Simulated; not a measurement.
# NiSnHo, r2SCAN: a self-consistent calculation at fixed positions

Program: an electronic-structure code (development build), plane waves with its own PAW datasets. The cell is a known structure type with other elements put in, then strained and with its atoms displaced. It was generated, and needn't be a real material.

## Input

Lengths are in Å, energies in eV and positions fractional. Keys for the starting density, mixing and convergence are left out.

```yaml
crystal:
  lattice:
    - [-0.026356, 3.195695, 3.30265]
    - [3.091863, 0.089459, 3.186835]
    - [3.184259, 3.172275, -0.002937]
  atoms:
    - { symbol: Ni, position: [0.500204, 0.487934, 0.534295] }
    - { symbol: Sn, position: [0.250129, 0.238707, 0.267538] }
    - { symbol: Ho, position: [0.997394, 0.00204, 0.013832] }
kpoints:
  mp_grid: { grid: [5, 5, 5], shift: [0.0, 0.5, 0.5] }
magnetization:
  spin_polarized: false
scf:
  occupations: { method: fermi_dirac }
  lower_state_search: standard
hamiltonian:
  pseudopotentials: { kind: paw }
  xc: r2scan
basis:
  ecutwfc: 500
```

## Result

- Free energy: -23211.6468 eV per cell, -7737.2156 eV per atom (its zero depends on the PAW datasets)
- Energy extrapolated to zero smearing: -23211.4394 eV per cell
- Valence electrons: 53
- k-points at the start of the run: 63
- Spin: not polarised

Electrons near each atom are the smooth valence density's integral over a sphere (radii in Å: Ni 1.38, Sn 1.40, Ho 1.40). The spheres may overlap, only waves up to 11 Å⁻¹ are summed, and the values aren't ionic charges.

| Atom | Electrons |
|---|---|
| Ni 1 | 17.47 |
| Sn 2 | 12.66 |
| Ho 3 | 19.11 |

Long-wave Fourier components of the smooth valence density, as its integral over the cell times exp(-iG·r), in electrons:

| h k l | d, Å | Re | Im |
|---|---|---|---|
| 1 0 0 | 3.730 | 0.45 | -9.39 |
| 0 0 1 | 3.696 | -0.34 | -7.67 |
| 1 1 1 | 3.692 | 0.90 | 10.4 |
| 0 1 0 | 3.555 | 1.02 | -10.6 |
| 1 1 0 | 3.243 | 19.6 | 0.49 |
| 0 1 1 | 3.149 | 19.2 | -3.00 |
| 1 0 1 | 3.137 | 19.0 | -3.04 |
| 1 0 -1 | 2.303 | 28.4 | 4.29 |
| 2 1 1 | 2.296 | 28.6 | -2.62 |
| 1 1 2 | 2.247 | 27.2 | -6.71 |
| 1 2 1 | 2.218 | 27.7 | -1.59 |
| 0 1 -1 | 2.215 | 27.2 | 5.09 |
| 1 -1 0 | 2.199 | 27.5 | -0.96 |
| 2 1 0 | 1.981 | -1.39 | 4.47 |

This state isn't known to be the ground state.
